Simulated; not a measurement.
# Ge4Er4Ti4, PBE +U: a self-consistent calculation at fixed positions

Program: an electronic-structure code (development build), plane waves with its own PAW datasets. The cell is a known structure type with other elements put in, at an estimated volume. It was generated, and needn't be a real material.

## Input

Lengths are in Å, energies in eV and positions fractional. Keys for the starting density, mixing and convergence are left out.

```yaml
crystal:
  lattice:
    - [4.1660738, 0.0, 6.82773208]
    - [0.0, 4.1660738, 0.0]
    - [4.1660738, 0.0, -6.82773208]
  atoms:
    - { symbol: Ge, position: [0.405, 0.5, 0.595], spin: 0.0 }
    - { symbol: Ge, position: [0.905, 0.5, 0.095], spin: 0.0 }
    - { symbol: Ge, position: [0.345, 0.0, 0.155], spin: 0.0 }
    - { symbol: Ge, position: [0.845, 0.0, 0.655], spin: 0.0 }
    - { symbol: Er, position: [0.155, 0.5, 0.845], spin: 3.0 }
    - { symbol: Er, position: [0.655, 0.5, 0.345], spin: -3.0 }
    - { symbol: Er, position: [0.095, 0.0, 0.405], spin: 3.0 }
    - { symbol: Er, position: [0.595, 0.0, 0.905], spin: -3.0 }
    - { symbol: Ti, position: [0.0, 0.0, 0.0], spin: 1.0 }
    - { symbol: Ti, position: [0.5, 0.0, 0.5], spin: -1.0 }
    - { symbol: Ti, position: [0.25, 0.5, 0.25], spin: 1.0 }
    - { symbol: Ti, position: [0.75, 0.5, 0.75], spin: -1.0 }
kpoints:
  mp_grid: { grid: [3, 4, 3], shift: [0.5, 0.0, 0.5] }
magnetization:
  spin_polarized: true
scf:
  occupations: { method: fermi_dirac }
hamiltonian:
  pseudopotentials: { kind: paw }
  xc: pbe
  hubbard:
    projectors: all-electron-ortho-atomic
    sites:
      - { species: Er, l: f, u_eff: 5.69 }
      - { species: Ti, l: d, u_eff: 2.94 }
basis:
  ecutwfc: 420
```

## Result

- Free energy: -75516.0936 eV per cell, -6293.0078 eV per atom (its zero depends on the PAW datasets)
- Energy extrapolated to zero smearing: -75515.9155 eV per cell
- Valence electrons: 192
- k-points at the start of the run: 19 (the crystal's symmetry wasn't imposed)
- Spin: collinear
- Total spin moment of the cell: about 0.0 μB

Electrons near each atom are the smooth valence density's integral over a sphere (radii in Å: Ge 1.40, Er 1.40, Ti 1.40). The spheres may overlap, only waves up to 11 Å⁻¹ are summed, and the values aren't ionic charges. The spin moments are the program's own, from other spheres that don't overlap.

| Atom | Electrons | Spin moment, μB |
|---|---|---|
| Ge 1 | 13.42 | -0.01 |
| Ge 2 | 13.42 | 0.01 |
| Ge 3 | 13.42 | 0.01 |
| Ge 4 | 13.42 | -0.01 |
| Er 5 | 19.92 | 3.06 |
| Er 6 | 19.92 | -3.06 |
| Er 7 | 19.92 | 3.06 |
| Er 8 | 19.92 | -3.06 |
| Ti 9 | 11.42 | -0.46 |
| Ti 10 | 11.42 | 0.46 |
| Ti 11 | 11.42 | -0.46 |
| Ti 12 | 11.42 | 0.46 |

Long-wave Fourier components of the smooth valence density, as its integral over the cell times exp(-iG·r), in electrons:

| h k l | d, Å | Re | Im |
|---|---|---|---|
| 1 0 -1 | 6.828 | 32.8 | 0.00 |
| 1 0 1 | 4.166 | 0.00 | 0.03 |
| 0 0 2 | 3.556 | 0.00 | 19.5 |
| 1 1 -1 | 3.556 | 0.00 | 19.5 |
| 1 -1 -1 | 3.556 | 0.00 | 19.5 |
| 2 0 0 | 3.556 | 0.00 | -19.5 |
| 2 0 -2 | 3.414 | -43.6 | 0.00 |
| 1 1 1 | 2.946 | -66.3 | 0.00 |
| 1 -1 1 | 2.946 | -66.4 | 0.00 |
| 0 1 2 | 2.705 | 32.8 | 0.00 |
| 0 1 -2 | 2.705 | 32.8 | 0.00 |
| 2 1 0 | 2.705 | 32.8 | 0.00 |
| 2 -1 0 | 2.705 | 32.8 | 0.00 |
| 1 0 -3 | 2.641 | 0.00 | 60.4 |

This state isn't known to be the ground state. An open f shell has many self-consistent states, and a run often ends in a higher one.
